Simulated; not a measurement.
# Mg8Ca4, r2SCAN: a self-consistent calculation at fixed positions

Program: an electronic-structure code (development build), plane waves with its own PAW datasets. The cell is a known structure type with other elements put in, at an estimated volume, with no exact symmetry. It was generated, and needn't be a real material.

## Input

Lengths are in Å, energies in eV and positions fractional. Keys for the starting density, mixing and convergence are left out.

```yaml
crystal:
  lattice:
    - [3.14626514, 5.33652945, 0.00187072]
    - [-3.07604671, 5.29598916, 0.08031833]
    - [-0.12726098, 0.07697697, 10.21247516]
  atoms:
    - { symbol: Mg, position: [0.034624, 0.014196, 0.040694] }
    - { symbol: Mg, position: [0.036015, 0.011692, 0.522893] }
    - { symbol: Mg, position: [0.879664, 0.808132, 0.306701] }
    - { symbol: Mg, position: [0.167313, 0.66001, 0.746489] }
    - { symbol: Mg, position: [0.330099, 0.881695, 0.200653] }
    - { symbol: Mg, position: [0.080014, 0.214865, 0.77969] }
    - { symbol: Mg, position: [0.756622, 0.398929, 0.233241] }
    - { symbol: Mg, position: [0.65691, 0.180066, 0.807346] }
    - { symbol: Ca, position: [0.418815, 0.311594, 0.071192] }
    - { symbol: Ca, position: [0.717035, 0.593236, 0.609868] }
    - { symbol: Ca, position: [0.342798, 0.391255, 0.465227] }
    - { symbol: Ca, position: [0.680216, 0.662935, 0.956962] }
kpoints:
  mp_grid: { grid: [4, 4, 2], shift: [0.5, 0.5, 0.5] }
magnetization:
  spin_polarized: false
scf:
  occupations: { method: fermi_dirac }
  lower_state_search: "off"
hamiltonian:
  pseudopotentials: { kind: paw }
  xc: r2scan
basis:
  ecutwfc: 500
```

## Result

- Free energy: -22695.8825 eV per cell, -1891.3235 eV per atom (its zero depends on the PAW datasets)
- Energy extrapolated to zero smearing: -22695.7577 eV per cell
- Valence electrons: 120
- k-points at the start of the run: 16
- Spin: not polarised

Electrons near each atom are the smooth valence density's integral over a sphere (radii in Å: Mg 1.40, Ca 1.40). The spheres may overlap, only waves up to 11 Å⁻¹ are summed, and the values aren't ionic charges.

| Atom | Electrons |
|---|---|
| Mg 1 | 9.02 |
| Mg 2 | 8.85 |
| Mg 3 | 8.82 |
| Mg 4 | 8.88 |
| Mg 5 | 9.00 |
| Mg 6 | 8.96 |
| Mg 7 | 8.91 |
| Mg 8 | 8.93 |
| Ca 9 | 8.42 |
| Ca 10 | 8.41 |
| Ca 11 | 8.34 |
| Ca 12 | 8.41 |

Long-wave Fourier components of the smooth valence density, as its integral over the cell times exp(-iG·r), in electrons:

| h k l | d, Å | Re | Im |
|---|---|---|---|
| 0 0 1 | 10.209 | 6.46 | 1.67 |
| 1 0 0 | 5.401 | 10.5 | 3.22 |
| 0 1 0 | 5.338 | 0.99 | -2.79 |
| 1 1 0 | 5.315 | 17.4 | -4.33 |
| 0 0 2 | 5.105 | -9.27 | -5.85 |
| 1 0 -1 | 4.802 | -9.62 | -3.58 |
| 0 1 1 | 4.788 | 13.4 | -9.57 |
| 1 0 1 | 4.746 | -5.87 | 8.24 |
| 1 1 1 | 4.745 | -1.91 | -7.41 |
| 1 1 -1 | 4.685 | 4.19 | -5.26 |
| 0 1 -1 | 4.674 | -1.70 | 0.10 |
| 0 1 2 | 3.745 | 5.93 | -2.47 |
| 1 0 -2 | 3.736 | 3.29 | -6.76 |
| 1 1 2 | 3.711 | -13.6 | -5.15 |

This state isn't known to be the ground state.
